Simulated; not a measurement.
# F6V, a composed functional: a self-consistent calculation at fixed positions

Program: an electronic-structure code (development build), plane waves with its own PAW datasets. The system is an isolated atom, molecule or cluster in a periodic box.

## Input

Lengths are in Å, energies in eV and positions fractional. Keys for the starting density, mixing and convergence are left out.

```yaml
crystal:
  lattice:
    - [13.722487, 0.0, 0.0]
    - [0.0, 13.722487, 0.0]
    - [0.0, 0.0, 13.722487]
  atoms:
    - { symbol: F, position: [0.5, 0.5, 0.36037911] }
    - { symbol: F, position: [0.5, 0.36037911, 0.5] }
    - { symbol: F, position: [0.63962089, 0.5, 0.5] }
    - { symbol: F, position: [0.36037911, 0.5, 0.5] }
    - { symbol: F, position: [0.5, 0.63962089, 0.5] }
    - { symbol: F, position: [0.5, 0.5, 0.63962089] }
    - { symbol: V, position: [0.5, 0.5, 0.5], spin: 2 }
kpoints:
  mp_grid: { grid: [1, 1, 1], shift: [0.0, 0.0, 0.0] }
magnetization:
  spin_polarized: true
scf:
  occupations: { method: fermi_dirac }
hamiltonian:
  pseudopotentials: { kind: paw }
  xc: { exchange: { b88: 0.49, slater: 0.51 }, correlation: lyp }
basis:
  ecutwfc: 420
```

## Result

- Free energy: -7661.2851 eV per cell, -1094.4693 eV per atom (its zero depends on the PAW datasets)
- Energy extrapolated to zero smearing: -7661.1733 eV per cell
- Valence electrons: 55
- k-points at the start of the run: 1
- Spin: collinear
- Total spin moment of the cell: about -0.9 μB

Electrons near each atom are the smooth valence density's integral over a sphere (radii in Å: F 0.96, V 1.40). The spheres may overlap, only waves up to 11 Å⁻¹ are summed, and the values aren't ionic charges. The spin moments are the program's own, from other spheres that don't overlap.

| Atom | Electrons | Spin moment, μB |
|---|---|---|
| F 1 | 6.51 | -0.16 |
| F 2 | 6.51 | -0.16 |
| F 3 | 6.51 | -0.16 |
| F 4 | 6.51 | -0.16 |
| F 5 | 6.51 | -0.16 |
| F 6 | 6.51 | -0.16 |
| V 7 | 12.95 | 0.10 |

Long-wave Fourier components of the smooth valence density, as its integral over the cell times exp(-iG·r), in electrons:

| h k l | d, Å | Re | Im |
|---|---|---|---|
| 0 0 1 | 13.723 | -49.0 | 0.00 |
| 0 1 0 | 13.723 | -49.0 | 0.00 |
| 1 0 0 | 13.723 | -49.0 | 0.00 |
| 0 1 1 | 9.703 | 43.2 | 0.00 |
| 0 1 -1 | 9.703 | 43.2 | 0.00 |
| 1 0 1 | 9.703 | 43.2 | 0.00 |
| 1 0 -1 | 9.703 | 43.2 | 0.00 |
| 1 1 0 | 9.703 | 43.2 | 0.00 |
| 1 -1 0 | 9.703 | 43.2 | 0.00 |
| 1 1 1 | 7.923 | -37.5 | 0.00 |
| 1 1 -1 | 7.923 | -37.5 | 0.00 |
| 1 -1 1 | 7.923 | -37.5 | 0.00 |
| 1 -1 -1 | 7.923 | -37.5 | 0.00 |
| 0 0 2 | 6.861 | 35.5 | 0.00 |

This state isn't known to be the ground state.
